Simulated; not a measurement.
# NaSbCs2Cl6, r2SCAN: a self-consistent calculation at fixed positions

Program: an electronic-structure code (development build), plane waves with its own PAW datasets. The cell is a known structure type with other elements put in, then strained and with its atoms displaced. It was generated, and needn't be a real material.

## Input

Lengths are in Å, energies in eV and positions fractional. Keys for the starting density, mixing and convergence are left out.

```yaml
crystal:
  lattice:
    - [0.048445, 5.511294, 5.447995]
    - [5.414852, 0.024342, 5.472098]
    - [5.416066, 5.53661, 0.023128]
  atoms:
    - { symbol: Na, position: [0.015124, 0.97101, 0.003187] }
    - { symbol: Sb, position: [0.510794, 0.512284, 0.466846] }
    - { symbol: Cs, position: [0.225002, 0.25584, 0.244485] }
    - { symbol: Cs, position: [0.778133, 0.75227, 0.706059] }
    - { symbol: Cl, position: [0.727515, 0.282909, 0.238837] }
    - { symbol: Cl, position: [0.268373, 0.75861, 0.254654] }
    - { symbol: Cl, position: [0.280316, 0.744223, 0.762916] }
    - { symbol: Cl, position: [0.745672, 0.297123, 0.71158] }
    - { symbol: Cl, position: [0.234967, 0.240355, 0.778758] }
    - { symbol: Cl, position: [0.726803, 0.765565, 0.234327] }
kpoints:
  mp_grid: { grid: [3, 3, 3], shift: [0.5, 0.0, 0.5] }
magnetization:
  spin_polarized: false
scf:
  occupations: { method: cold, width: 0.0616 }
  lower_state_search: "off"
hamiltonian:
  pseudopotentials: { kind: paw }
  xc: r2scan
basis:
  ecutwfc: 500
```

## Result

- Free energy: -25878.2056 eV per cell, -2587.8206 eV per atom (its zero depends on the PAW datasets)
- Energy extrapolated to zero smearing: -25878.2056 eV per cell
- Valence electrons: 84
- k-points at the start of the run: 14
- Spin: not polarised

Electrons near each atom are the smooth valence density's integral over a sphere (radii in Å: Na 1.40, Sb 1.40, Cs 1.40, Cl 1.28). The spheres may overlap, only waves up to 11 Å⁻¹ are summed, and the values aren't ionic charges.

| Atom | Electrons |
|---|---|
| Na 1 | 8.29 |
| Sb 2 | 12.81 |
| Cs 3 | 6.67 |
| Cs 4 | 6.67 |
| Cl 5 | 6.24 |
| Cl 6 | 6.25 |
| Cl 7 | 6.22 |
| Cl 8 | 6.21 |
| Cl 9 | 6.20 |
| Cl 10 | 6.23 |

Long-wave Fourier components of the smooth valence density, as its integral over the cell times exp(-iG·r), in electrons:

| h k l | d, Å | Re | Im |
|---|---|---|---|
| 1 1 1 | 6.330 | -5.70 | -0.37 |
| 0 0 1 | 6.294 | -4.94 | -2.96 |
| 0 1 0 | 6.293 | -6.82 | 2.75 |
| 1 0 0 | 6.255 | -5.58 | -0.09 |
| 1 0 1 | 5.512 | 19.1 | -1.19 |
| 1 1 0 | 5.448 | 18.9 | -5.63 |
| 0 1 1 | 5.391 | 19.3 | 0.85 |
| 0 1 -1 | 3.875 | 17.0 | -1.46 |
| 2 1 1 | 3.874 | 16.8 | -0.78 |
| 1 1 2 | 3.872 | 16.6 | 6.92 |
| 1 2 1 | 3.849 | 16.5 | 1.33 |
| 1 -1 0 | 3.837 | 17.1 | -2.22 |
| 1 0 -1 | 3.816 | 16.1 | -7.48 |
| 2 1 2 | 3.324 | 1.43 | -2.90 |

This state isn't known to be the ground state.
